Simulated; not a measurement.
# Y8F8, r2SCAN: a self-consistent calculation at fixed positions

Program: an electronic-structure code (development build), plane waves with its own PAW datasets. The cell is a known structure type with other elements put in, at an estimated volume. It was generated, and needn't be a real material.

## Input

Lengths are in Å, energies in eV and positions fractional. Keys for the starting density, mixing and convergence are left out.

```yaml
crystal:
  lattice:
    - [9.633381, 0.0, 0.0]
    - [1.0e-05, 9.633401, 0.0]
    - [-1.0e-05, 0.0, 4.066276]
  atoms:
    - { symbol: "Y", position: [0.75046, 0.58102, 0.75022] }
    - { symbol: "Y", position: [0.41898, 0.75046, 0.24978] }
    - { symbol: "Y", position: [0.25046, 0.08102, 0.74978] }
    - { symbol: "Y", position: [0.58102, 0.24954, 0.24978] }
    - { symbol: "Y", position: [0.74955, 0.91898, 0.74978] }
    - { symbol: "Y", position: [0.24954, 0.41898, 0.75022] }
    - { symbol: "Y", position: [0.91898, 0.25045, 0.25022] }
    - { symbol: "Y", position: [0.08102, 0.74955, 0.25022] }
    - { symbol: F, position: [0.24978, 0.94229, 0.24955] }
    - { symbol: F, position: [0.05771, 0.24978, 0.75045] }
    - { symbol: F, position: [0.74978, 0.44229, 0.25045] }
    - { symbol: F, position: [0.94229, 0.75022, 0.75045] }
    - { symbol: F, position: [0.25022, 0.55772, 0.25045] }
    - { symbol: F, position: [0.75022, 0.05771, 0.24955] }
    - { symbol: F, position: [0.55771, 0.74978, 0.74955] }
    - { symbol: F, position: [0.44229, 0.25022, 0.74955] }
kpoints:
  mp_grid: { grid: [2, 2, 5], shift: [0.5, 0.5, 0.0] }
magnetization:
  spin_polarized: false
scf:
  occupations: { method: fermi_dirac, width: 0.1384 }
  lower_state_search: "off"
hamiltonian:
  pseudopotentials: { kind: paw }
  xc: r2scan
basis:
  ecutwfc: 500
```

## Result

- Free energy: -37370.2423 eV per cell, -2335.6401 eV per atom (its zero depends on the PAW datasets)
- Energy extrapolated to zero smearing: -37369.9424 eV per cell
- Valence electrons: 144
- k-points at the start of the run: 3
- Spin: not polarised

Electrons near each atom are the smooth valence density's integral over a sphere (radii in Å: Y 1.40, F 0.96). The spheres may overlap, only waves up to 11 Å⁻¹ are summed, and the values aren't ionic charges.

| Atom | Electrons |
|---|---|
| Y 1 | 8.66 |
| Y 2 | 8.66 |
| Y 3 | 8.66 |
| Y 4 | 8.66 |
| Y 5 | 8.66 |
| Y 6 | 8.66 |
| Y 7 | 8.66 |
| Y 8 | 8.66 |
| F 9 | 6.74 |
| F 10 | 6.74 |
| F 11 | 6.74 |
| F 12 | 6.74 |
| F 13 | 6.74 |
| F 14 | 6.74 |
| F 15 | 6.74 |
| F 16 | 6.74 |

Long-wave Fourier components of the smooth valence density, as its integral over the cell times exp(-iG·r), in electrons:

| h k l | d, Å | Re | Im |
|---|---|---|---|
| 1 1 0 | 6.812 | -0.12 | 0.00 |
| 1 -1 0 | 6.812 | -0.12 | 0.00 |
| 0 2 0 | 4.817 | -21.0 | 0.00 |
| 2 0 0 | 4.817 | -21.0 | 0.00 |
| 0 1 1 | 3.746 | 0.03 | 0.00 |
| 1 0 1 | 3.746 | 0.03 | 0.00 |
| 0 1 -1 | 3.746 | 0.03 | 0.00 |
| 1 0 -1 | 3.746 | 0.03 | 0.00 |
| 1 1 1 | 3.491 | 0.00 | -39.4 |
| 1 1 -1 | 3.491 | 0.00 | 39.4 |
| 1 -1 1 | 3.491 | 0.00 | 39.4 |
| 1 -1 -1 | 3.491 | 0.00 | -39.4 |
| 2 2 0 | 3.406 | -58.2 | 0.00 |
| 2 -2 0 | 3.406 | -58.2 | 0.00 |

This state isn't known to be the ground state.
